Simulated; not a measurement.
# SnCl, HSE06: a self-consistent calculation at fixed positions

Program: an electronic-structure code (development build), plane waves with its own PAW datasets. The cell is a known structure type with other elements put in, then strained and with its atoms displaced. It was generated, and needn't be a real material.

## Input

Lengths are in Å, energies in eV and positions fractional. Keys for the starting density, mixing and convergence are left out.

```yaml
crystal:
  lattice:
    - [-0.198457, 2.898899, 2.866387]
    - [2.784254, -0.105735, 2.773665]
    - [2.788977, 2.810901, -0.110458]
  atoms:
    - { symbol: Sn, position: [0.940284, 0.1352, 0.028049] }
    - { symbol: Cl, position: [0.437699, 0.599257, 0.52137] }
kpoints:
  mp_grid: { grid: [3, 3, 3], shift: [0, 0, 0] }
magnetization:
  spin_polarized: false
scf:
  occupations: { method: fermi_dirac, width: 0.0265 }
hamiltonian:
  pseudopotentials: { kind: paw }
  xc: hse06
basis:
  ecutwfc: 420
```

## Result

The hybrid ran on the mesh above. Its free energy and density were then corrected to a 5×5×5 mesh, by adding the change that a PBE run showed between the two meshes.

- Free energy: -7108.2642 eV per cell, -3554.1321 eV per atom (its zero depends on the PAW datasets)
- Valence electrons: 21
- k-points at the start of the run: 14
- Spin: not polarised

Electrons near each atom are the smooth valence density's integral over a sphere (radii in Å: Sn 1.40, Cl 1.28). The spheres may overlap, only waves up to 11 Å⁻¹ are summed, and the values aren't ionic charges.

| Atom | Electrons |
|---|---|
| Sn 1 | 12.04 |
| Cl 2 | 6.24 |

Long-wave Fourier components of the smooth valence density, as its integral over the cell times exp(-iG·r), in electrons:

| h k l | d, Å | Re | Im |
|---|---|---|---|
| 1 0 0 | 3.481 | 4.63 | 1.75 |
| 0 0 1 | 3.344 | 4.75 | -1.01 |
| 0 1 0 | 3.334 | 2.60 | -4.28 |
| 1 1 1 | 3.176 | 3.20 | -3.74 |
| 1 0 1 | 2.903 | 10.9 | 2.41 |
| 0 1 1 | 2.876 | 6.44 | -8.91 |
| 1 1 0 | 2.870 | 10.1 | -4.29 |
| 1 -1 0 | 2.115 | 2.82 | 6.75 |
| 1 0 -1 | 2.107 | 6.25 | 3.79 |
| 0 1 -1 | 2.051 | 5.60 | -4.10 |
| 2 1 1 | 2.031 | 6.60 | -1.41 |
| 1 1 2 | 1.978 | 4.66 | -4.42 |
| 1 2 1 | 1.963 | 1.07 | -6.16 |
| 1 -1 -1 | 1.803 | 0.42 | 3.66 |

This state isn't known to be the ground state.
